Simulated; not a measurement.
# NaC4F6, r2SCAN: a self-consistent calculation at fixed positions

Program: an electronic-structure code (development build), plane waves with its own PAW datasets. The cell is a known structure type with other elements put in, at an estimated volume. It was generated, and needn't be a real material.

## Input

Lengths are in Å, energies in eV and positions fractional. Keys for the starting density, mixing and convergence are left out.

```yaml
crystal:
  lattice:
    - [4.928559, 0.0, 0.0]
    - [-1.682104, 5.44746, 0.0]
    - [-2.103707, -2.323702, 5.532317]
  atoms:
    - { symbol: Na, position: [0.0, 0.0, 0.0] }
    - { symbol: C, position: [0.211, 0.131, 0.8091] }
    - { symbol: C, position: [0.789, 0.869, 0.1909] }
    - { symbol: F, position: [0.3881, 0.0127, 0.7443] }
    - { symbol: F, position: [0.6119, 0.9873, 0.2557] }
    - { symbol: C, position: [0.192, 0.324, 0.7372] }
    - { symbol: C, position: [0.808, 0.676, 0.2628] }
    - { symbol: F, position: [0.3306, 0.4104, 0.617] }
    - { symbol: F, position: [0.6694, 0.5896, 0.383] }
    - { symbol: F, position: [0.028, 0.4587, 0.7829] }
    - { symbol: F, position: [0.972, 0.5413, 0.2171] }
kpoints:
  mp_grid: { grid: [4, 4, 3], shift: [0.0, 0.0, 0.5] }
magnetization:
  spin_polarized: false
scf:
  occupations: { method: fermi_dirac }
  lower_state_search: "off"
hamiltonian:
  pseudopotentials: { kind: paw }
  xc: r2scan
basis:
  ecutwfc: 500
```

## Result

- Free energy: -7343.1120 eV per cell, -667.5556 eV per atom (its zero depends on the PAW datasets)
- Energy extrapolated to zero smearing: -7343.0062 eV per cell
- Valence electrons: 67
- k-points at the start of the run: 26
- Spin: not polarised

Electrons near each atom are the smooth valence density's integral over a sphere (radii in Å: Na 1.40, C 1.06, F 0.96). The spheres may overlap, only waves up to 11 Å⁻¹ are summed, and the values aren't ionic charges.

| Atom | Electrons |
|---|---|
| Na 1 | 8.85 |
| C 2 | 4.79 |
| C 3 | 4.79 |
| F 4 | 6.84 |
| F 5 | 6.84 |
| C 6 | 5.75 |
| C 7 | 5.75 |
| F 8 | 6.94 |
| F 9 | 6.94 |
| F 10 | 6.89 |
| F 11 | 6.89 |

Long-wave Fourier components of the smooth valence density, as its integral over the cell times exp(-iG·r), in electrons:

| h k l | d, Å | Re | Im |
|---|---|---|---|
| 0 0 1 | 5.532 | 2.55 | 0.00 |
| 0 1 0 | 5.022 | -0.76 | 0.00 |
| 0 1 -1 | 4.744 | -3.94 | 0.00 |
| 1 0 -1 | 4.425 | -13.0 | 0.00 |
| 1 0 0 | 4.233 | 7.77 | 0.00 |
| 1 -1 0 | 4.208 | 7.64 | 0.00 |
| 1 -1 -1 | 3.544 | 0.97 | 0.00 |
| 1 -1 1 | 3.183 | -2.09 | 0.00 |
| 0 1 1 | 3.159 | 27.4 | 0.00 |
| 1 1 -1 | 3.134 | 1.22 | 0.00 |
| 1 0 -2 | 2.992 | 8.70 | 0.00 |
| 0 1 -2 | 2.954 | 6.92 | 0.00 |
| 1 0 1 | 2.819 | 35.0 | 0.00 |
| 0 0 2 | 2.766 | -18.8 | 0.00 |

This state isn't known to be the ground state.
